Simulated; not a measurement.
# Ta5Sb4, r2SCAN +U: a self-consistent calculation at fixed positions

Program: an electronic-structure code (development build), plane waves with its own PAW datasets. The cell is strained, with displaced atoms. It was generated, and needn't be a real material.

## Input

Lengths are in Å, energies in eV and positions fractional. Keys for the starting density, mixing and convergence are left out.

```yaml
crystal:
  lattice:
    - [0.037184, -0.024206, 3.607046]
    - [5.024784, -5.023005, 1.892213]
    - [5.1548, 5.190205, -1.784774]
  atoms:
    - { symbol: Ta, position: [0.971682, 0.999122, 0.991414] }
    - { symbol: Ta, position: [0.28962, 0.058593, 0.677148] }
    - { symbol: Ta, position: [0.380647, 0.309625, 0.059743] }
    - { symbol: Ta, position: [0.703296, 0.942346, 0.325708] }
    - { symbol: Ta, position: [0.642293, 0.667228, 0.951264] }
    - { symbol: Sb, position: [0.020256, 0.242648, 0.337175] }
    - { symbol: Sb, position: [0.299084, 0.642711, 0.24003] }
    - { symbol: Sb, position: [0.920325, 0.742375, 0.654242] }
    - { symbol: Sb, position: [0.707352, 0.346444, 0.758437] }
kpoints:
  mp_grid: { grid: [5, 3, 3], shift: [0.0, 0.5, 0.0] }
magnetization:
  spin_polarized: false
scf:
  occupations: { method: cold, width: 0.0896 }
  lower_state_search: "off"
hamiltonian:
  pseudopotentials: { kind: paw }
  xc: r2scan
  hubbard:
    projectors: all-electron-ortho-atomic
    sites: [{ species: Ta, l: d, u_eff: 5.83 }]
basis:
  ecutwfc: 500
```

## Result

- Free energy: -75685.4493 eV per cell, -8409.4944 eV per atom (its zero depends on the PAW datasets)
- Energy extrapolated to zero smearing: -75685.4489 eV per cell
- Valence electrons: 125
- k-points at the start of the run: 23
- Spin: not polarised

Electrons near each atom are the smooth valence density's integral over a sphere (radii in Å: Ta 1.40, Sb 1.40). The spheres may overlap, only waves up to 11 Å⁻¹ are summed, and the values aren't ionic charges.

| Atom | Electrons |
|---|---|
| Ta 1 | 11.19 |
| Ta 2 | 11.20 |
| Ta 3 | 11.31 |
| Ta 4 | 11.16 |
| Ta 5 | 11.24 |
| Sb 6 | 13.48 |
| Sb 7 | 13.45 |
| Sb 8 | 13.36 |
| Sb 9 | 13.46 |

Eigenvalues of the Hubbard occupation matrices (for one spin):

- Ta 1 5d: 0.19 0.23 0.49 0.52 0.56
- Ta 2 5d: 0.25 0.30 0.35 0.51 0.67
- Ta 3 5d: 0.27 0.33 0.38 0.47 0.66
- Ta 4 5d: 0.23 0.30 0.39 0.48 0.67
- Ta 5 5d: 0.24 0.33 0.39 0.47 0.66

Long-wave Fourier components of the smooth valence density, as its integral over the cell times exp(-iG·r), in electrons:

| h k l | d, Å | Re | Im |
|---|---|---|---|
| 0 0 1 | 7.319 | 9.58 | -0.42 |
| 0 1 0 | 7.082 | 6.72 | -1.27 |
| 0 1 -1 | 5.092 | -6.74 | -1.01 |
| 0 1 1 | 5.087 | -7.89 | -0.70 |
| 0 0 2 | 3.660 | -17.9 | -0.48 |
| 0 2 0 | 3.541 | -16.0 | -3.71 |
| 1 1 0 | 3.422 | 5.44 | 0.06 |
| 1 1 -1 | 3.414 | 3.60 | 4.33 |
| 1 0 0 | 3.384 | 5.89 | 5.52 |
| 1 0 -1 | 3.377 | 3.78 | -0.43 |
| 0 1 -2 | 3.253 | -1.16 | 0.06 |
| 0 1 2 | 3.250 | 12.4 | 3.34 |
| 0 2 -1 | 3.189 | 9.91 | -0.75 |
| 0 2 1 | 3.186 | -1.85 | -0.20 |

This state isn't known to be the ground state.
